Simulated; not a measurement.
# K4Al4F15, a composed functional: a self-consistent calculation at fixed positions

Program: an electronic-structure code (development build), plane waves with its own PAW datasets. The cell is a crystal's, with a point defect. It was generated, and needn't be a real material.

## Input

Lengths are in Å, energies in eV and positions fractional. Keys for the starting density, mixing and convergence are left out.

```yaml
crystal:
  lattice:
    - [4.991937, 0.010643, -6.155389]
    - [0.002152, 5.155235, -0.006954]
    - [5.095899, -0.006339, 6.240538]
  atoms:
    - { symbol: K, position: [0.240804, 0.51361, 0.755169] }
    - { symbol: K, position: [0.74595, 0.485933, 0.263361] }
    - { symbol: K, position: [0.997602, 0.99632, 0.507098] }
    - { symbol: K, position: [0.502979, 0.993676, 0.993582] }
    - { symbol: Al, position: [0.996138, 0.015798, 0.011708] }
    - { symbol: Al, position: [0.499841, 0.017334, 0.508021] }
    - { symbol: Al, position: [0.263113, 0.510135, 0.263167] }
    - { symbol: Al, position: [0.745593, 0.502343, 0.755388] }
    - { symbol: F, position: [0.354244, 0.007224, 0.645895] }
    - { symbol: F, position: [0.862337, 0.013763, 0.146645] }
    - { symbol: F, position: [0.392313, 0.490921, 0.114] }
    - { symbol: F, position: [0.896741, 0.50243, 0.596515] }
    - { symbol: F, position: [0.140005, 0.997278, 0.847697] }
    - { symbol: F, position: [0.649773, 0.996989, 0.356853] }
    - { symbol: F, position: [0.098424, 0.509344, 0.391878] }
    - { symbol: F, position: [0.614717, 0.507853, 0.897283] }
    - { symbol: F, position: [0.16212, 0.807531, 0.156557] }
    - { symbol: F, position: [0.651673, 0.806274, 0.636147] }
    - { symbol: F, position: [0.109788, 0.284579, 0.091485] }
    - { symbol: F, position: [0.593581, 0.306023, 0.586215] }
    - { symbol: F, position: [0.337291, 0.215539, 0.339017] }
    - { symbol: F, position: [0.846292, 0.200844, 0.863511] }
    - { symbol: F, position: [0.884798, 0.72666, 0.906115] }
kpoints:
  mp_grid: { grid: [3, 4, 3], shift: [0.0, 0.0, 0.0] }
magnetization:
  spin_polarized: false
scf:
  occupations: { method: fermi_dirac }
  lower_state_search: "off"
hamiltonian:
  pseudopotentials: { kind: paw }
  xc: { exchange: r2scan, correlation: pbesol }
basis:
  ecutwfc: 500
```

## Result

- Free energy: -20558.0653 eV per cell, -893.8289 eV per atom (its zero depends on the PAW datasets)
- Energy extrapolated to zero smearing: -20558.0180 eV per cell
- Valence electrons: 153
- k-points at the start of the run: 19
- Spin: not polarised

Electrons near each atom are the smooth valence density's integral over a sphere (radii in Å: K 1.40, Al 1.40, F 0.96). The spheres may overlap, only waves up to 11 Å⁻¹ are summed, and the values aren't ionic charges.

| Atom | Electrons |
|---|---|
| K 1 | 7.81 |
| K 2 | 7.82 |
| K 3 | 7.82 |
| K 4 | 7.80 |
| Al 5 | 5.04 |
| Al 6 | 4.13 |
| Al 7 | 4.21 |
| Al 8 | 3.98 |
| F 9 | 6.80 |
| F 10 | 6.85 |
| F 11 | 6.82 |
| F 12 | 6.77 |
| F 13 | 6.78 |
| F 14 | 6.78 |
| F 15 | 6.79 |
| F 16 | 6.84 |
| F 17 | 6.83 |
| F 18 | 6.85 |
| F 19 | 6.87 |
| F 20 | 6.86 |
| F 21 | 6.86 |
| F 22 | 6.86 |
| F 23 | 6.85 |

Long-wave Fourier components of the smooth valence density, as the integral over the cell of the density times exp(-iG·r), in electrons:

| h k l | d, Å | Re | Im |
|---|---|---|---|
| 0 0 1 | 7.889 | 4.49 | 2.42 |
| 1 0 0 | 7.760 | 5.89 | 4.15 |
| 1 0 -1 | 6.197 | 10.7 | -1.34 |
| 0 1 0 | 5.155 | 3.42 | -6.23 |
| 1 0 1 | 5.043 | -2.30 | -5.93 |
| 0 1 -1 | 4.317 | 6.21 | 2.60 |
| 0 1 1 | 4.313 | -4.80 | 3.99 |
| 1 1 0 | 4.299 | -3.40 | 3.64 |
| 1 -1 0 | 4.289 | 4.12 | -5.11 |
| 1 1 -1 | 3.969 | 2.59 | -5.07 |
| 1 -1 -1 | 3.958 | 3.02 | 7.79 |
| 0 0 2 | 3.944 | 0.34 | -4.03 |
| 2 0 0 | 3.880 | -5.17 | -6.37 |
| 1 0 -2 | 3.846 | 7.86 | 1.39 |

This state isn't known to be the ground state.
